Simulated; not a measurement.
# Pb21Yb7, a composed functional: a self-consistent calculation at fixed positions

Program: an electronic-structure code (development build), plane waves with its own PAW datasets. The cell is a slab in vacuum. It was generated, and needn't be a real material.

## Input

Lengths are in Å, energies in eV and positions fractional. Keys for the starting density, mixing and convergence are left out.

```yaml
crystal:
  lattice:
    - [4.853987, 0.0, 0.0]
    - [-7.1e-05, 4.853936, 0.0]
    - [0.0, 0.0, 46.334754]
  atoms:
    - { symbol: Pb, position: [0.4955, 0.985044, 0.078656] }
    - { symbol: Pb, position: [0.51185, 0.008951, 0.184757] }
    - { symbol: Pb, position: [0.508306, 0.001096, 0.288863] }
    - { symbol: Pb, position: [0.512477, 0.000706, 0.393296] }
    - { symbol: Pb, position: [0.502117, 0.005644, 0.49705] }
    - { symbol: Pb, position: [0.526211, 0.986973, 0.603486] }
    - { symbol: Pb, position: [0.491658, 0.011419, 0.708868] }
    - { symbol: Pb, position: [0.488475, 0.520421, 0.025419] }
    - { symbol: Pb, position: [0.513125, 0.483827, 0.130316] }
    - { symbol: Pb, position: [0.499081, 0.505902, 0.235158] }
    - { symbol: Pb, position: [0.481574, 0.509775, 0.340733] }
    - { symbol: Pb, position: [0.502621, 0.511789, 0.445472] }
    - { symbol: Pb, position: [0.486816, 0.487996, 0.550411] }
    - { symbol: Pb, position: [0.477944, 0.495527, 0.653928] }
    - { symbol: Pb, position: [0.990295, 0.490201, 0.080224] }
    - { symbol: Pb, position: [0.996677, 0.501097, 0.183697] }
    - { symbol: Pb, position: [0.007804, 0.496638, 0.288675] }
    - { symbol: Pb, position: [0.989543, 0.492705, 0.39289] }
    - { symbol: Pb, position: [0.999264, 0.52173, 0.497142] }
    - { symbol: Pb, position: [0.995231, 0.487638, 0.603077] }
    - { symbol: Pb, position: [0.993884, 0.510959, 0.70543] }
    - { symbol: Yb, position: [0.006157, 0.026287, 0.024599] }
    - { symbol: Yb, position: [0.997411, 0.006773, 0.130295] }
    - { symbol: Yb, position: [0.992757, 0.988368, 0.234128] }
    - { symbol: Yb, position: [0.994143, 0.014326, 0.340177] }
    - { symbol: Yb, position: [0.008701, 0.995188, 0.447255] }
    - { symbol: Yb, position: [0.030967, 0.999579, 0.54989] }
    - { symbol: Yb, position: [0.006275, 0.988531, 0.655281] }
kpoints:
  mp_grid: { grid: [4, 4, 1], shift: [0.5, 0.5, 0.0] }
magnetization:
  spin_polarized: false
scf:
  occupations: { method: fermi_dirac }
  lower_state_search: "off"
hamiltonian:
  pseudopotentials: { kind: paw }
  xc: { exchange: b88, correlation: lyp }
basis:
  ecutwfc: 420
```

## Result

- Free energy: -347361.6424 eV per cell, -12405.7729 eV per atom (its zero depends on the PAW datasets)
- Energy extrapolated to zero smearing: -347361.3526 eV per cell
- Valence electrons: 462
- k-points at the start of the run: 8
- Spin: not polarised

Electrons near each atom are the smooth valence density's integral over a sphere (radii in Å: Pb 1.40, Yb 1.40). The spheres may overlap, only waves up to 11 Å⁻¹ are summed, and the values aren't ionic charges.

| Atom | Electrons |
|---|---|
| Pb 1 | 12.08 |
| Pb 2 | 12.10 |
| Pb 3 | 12.08 |
| Pb 4 | 12.08 |
| Pb 5 | 12.10 |
| Pb 6 | 12.09 |
| Pb 7 | 11.98 |
| Pb 8 | 12.05 |
| Pb 9 | 12.10 |
| Pb 10 | 12.10 |
| Pb 11 | 12.10 |
| Pb 12 | 12.10 |
| Pb 13 | 12.09 |
| Pb 14 | 12.10 |
| Pb 15 | 12.09 |
| Pb 16 | 12.09 |
| Pb 17 | 12.08 |
| Pb 18 | 12.08 |
| Pb 19 | 12.10 |
| Pb 20 | 12.09 |
| Pb 21 | 12.01 |
| Yb 22 | 21.96 |
| Yb 23 | 22.04 |
| Yb 24 | 22.04 |
| Yb 25 | 22.04 |
| Yb 26 | 22.05 |
| Yb 27 | 22.03 |
| Yb 28 | 22.04 |

Long-wave Fourier components of the smooth valence density, as its integral over the cell times exp(-iG·r), in electrons:

| h k l | d, Å | Re | Im |
|---|---|---|---|
| 0 0 1 | 46.335 | -97.0 | -113 |
| 0 0 2 | 23.167 | 16.0 | -99.5 |
| 0 0 3 | 15.445 | 33.6 | -20.3 |
| 0 0 4 | 11.584 | -9.36 | -1.48 |
| 0 0 5 | 9.267 | -12.9 | -34.6 |
| 0 0 6 | 7.723 | 21.8 | -27.6 |
| 0 0 7 | 6.619 | 10.9 | -2.32 |
| 0 0 8 | 5.792 | -5.45 | -4.85 |
| 0 0 9 | 5.148 | 47.1 | -37.8 |
| 1 0 0 | 4.854 | 66.3 | -2.93 |
| 0 1 0 | 4.854 | 66.1 | -1.29 |
| 1 0 1 | 4.828 | -6.52 | -14.0 |
| 1 0 -1 | 4.828 | -16.8 | 22.1 |
| 0 1 1 | 4.827 | -13.7 | -21.9 |

This state isn't known to be the ground state.
